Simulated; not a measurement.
# Rh4La2, r2SCAN: a self-consistent calculation at fixed positions

Program: an electronic-structure code (development build), plane waves with its own PAW datasets. The cell is a known structure type with other elements put in, then strained and with its atoms displaced. It was generated, and needn't be a real material.

## Input

Lengths are in Å, energies in eV and positions fractional. Keys for the starting density, mixing and convergence are left out.

```yaml
crystal:
  lattice:
    - [-0.003472, 3.794092, 3.867563]
    - [3.725063, 0.037226, 3.826865]
    - [3.739292, 3.767623, 0.022997]
  atoms:
    - { symbol: Rh, position: [0.642883, 0.620271, 0.613934] }
    - { symbol: Rh, position: [0.121731, 0.63779, 0.608883] }
    - { symbol: Rh, position: [0.643116, 0.609077, 0.126538] }
    - { symbol: Rh, position: [0.60702, 0.155863, 0.636202] }
    - { symbol: La, position: [0.002834, 0.995128, 0.997712] }
    - { symbol: La, position: [0.269895, 0.209901, 0.263839] }
kpoints:
  mp_grid: { grid: [4, 4, 4], shift: [0.5, 0.0, 0.0] }
magnetization:
  spin_polarized: false
scf:
  occupations: { method: fermi_dirac }
  lower_state_search: "off"
hamiltonian:
  pseudopotentials: { kind: paw }
  xc: r2scan
basis:
  ecutwfc: 500
```

## Result

- Free energy: -38194.5286 eV per cell, -6365.7548 eV per atom (its zero depends on the PAW datasets)
- Energy extrapolated to zero smearing: -38194.4807 eV per cell
- Valence electrons: 90
- k-points at the start of the run: 32
- Spin: not polarised

Electrons near each atom are the smooth valence density's integral over a sphere (radii in Å: Rh 1.40, La 1.40). The spheres may overlap, only waves up to 11 Å⁻¹ are summed, and the values aren't ionic charges.

| Atom | Electrons |
|---|---|
| Rh 1 | 16.50 |
| Rh 2 | 16.48 |
| Rh 3 | 16.48 |
| Rh 4 | 16.51 |
| La 5 | 8.41 |
| La 6 | 8.43 |

Long-wave Fourier components of the smooth valence density, as the integral over the cell of the density times exp(-iG·r), in electrons:

| h k l | d, Å | Re | Im |
|---|---|---|---|
| 1 0 0 | 4.387 | -12.0 | 13.7 |
| 1 1 1 | 4.382 | -13.9 | -11.2 |
| 0 0 1 | 4.348 | -14.2 | 11.6 |
| 0 1 0 | 4.326 | -13.4 | 10.8 |
| 1 1 0 | 3.835 | 0.60 | -0.68 |
| 1 0 1 | 3.762 | 0.13 | 0.99 |
| 0 1 1 | 3.734 | 3.72 | -1.09 |
| 2 1 1 | 2.708 | 6.41 | -1.33 |
| 1 0 -1 | 2.682 | 6.04 | 1.60 |
| 1 2 1 | 2.669 | 6.65 | 4.58 |
| 0 1 -1 | 2.663 | 5.99 | -0.90 |
| 1 1 2 | 2.654 | 5.83 | -0.99 |
| 1 -1 0 | 2.646 | 6.07 | -8.55 |
| 2 1 0 | 2.316 | 16.0 | 11.5 |

This state isn't known to be the ground state.
